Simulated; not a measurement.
# Bi2Se3, r2SCAN: a self-consistent calculation at fixed positions

Program: an electronic-structure code (development build), plane waves with its own PAW datasets. The cell matches entry 9011965 of the Crystallography Open Database, at 1.032 times its volume per atom.

## Input

Lengths are in Å, energies in eV and positions fractional. Keys for the starting density, mixing and convergence are left out.

```yaml
crystal:
  lattice:
    - [2.093355, 3.625793, 0.0]
    - [-2.093355, 3.625793, 0.0]
    - [0.0, -2.417195, 9.646034]
  atoms:
    - { symbol: Bi, position: [0.4008, 0.4008, 0.2024] }
    - { symbol: Bi, position: [0.5992, 0.5992, 0.7976] }
    - { symbol: Se, position: [0.0, 0.0, 0.0] }
    - { symbol: Se, position: [0.2117, 0.2117, 0.6351] }
    - { symbol: Se, position: [0.7883, 0.7883, 0.3649] }
kpoints:
  mp_grid: { grid: [5, 5, 2], shift: [0.0, 0.0, 0.5] }
magnetization:
  spin_polarized: false
scf:
  occupations: { method: fermi_dirac, width: 0.0158 }
  lower_state_search: "off"
hamiltonian:
  pseudopotentials: { kind: paw }
  xc: r2scan
basis:
  ecutwfc: 500
```

## Result

- Free energy: -41258.6254 eV per cell, -8251.7251 eV per atom (its zero depends on the PAW datasets)
- Energy extrapolated to zero smearing: -41258.6254 eV per cell
- Valence electrons: 78
- k-points at the start of the run: 15
- Spin: not polarised

Electrons near each atom are the smooth valence density's integral over a sphere (radii in Å: Bi 1.40, Se 1.40). The spheres may overlap, only waves up to 11 Å⁻¹ are summed, and the values aren't ionic charges.

| Atom | Electrons |
|---|---|
| Bi 1 | 12.61 |
| Bi 2 | 12.61 |
| Se 3 | 15.02 |
| Se 4 | 14.93 |
| Se 5 | 14.93 |

Long-wave Fourier components of the smooth valence density, as its integral over the cell times exp(-iG·r), in electrons:

| h k l | d, Å | Re | Im |
|---|---|---|---|
| 0 0 1 | 9.646 | 3.23 | 0.00 |
| 0 0 2 | 4.823 | -8.28 | 0.00 |
| 1 0 0 | 3.598 | 2.83 | 0.00 |
| 0 1 0 | 3.598 | 2.83 | 0.00 |
| 1 1 -1 | 3.598 | 2.83 | 0.00 |
| 1 0 -1 | 3.517 | -3.47 | 0.00 |
| 1 1 0 | 3.517 | -3.47 | 0.00 |
| 0 1 -1 | 3.517 | -3.47 | 0.00 |
| 1 0 1 | 3.241 | 11.0 | 0.00 |
| 0 1 1 | 3.241 | 11.0 | 0.00 |
| 1 1 -2 | 3.241 | 11.0 | 0.00 |
| 0 0 3 | 3.215 | 17.1 | 0.00 |
| 1 0 -2 | 3.073 | 47.8 | 0.00 |
| 1 1 1 | 3.073 | 47.8 | 0.00 |

This state isn't known to be the ground state.
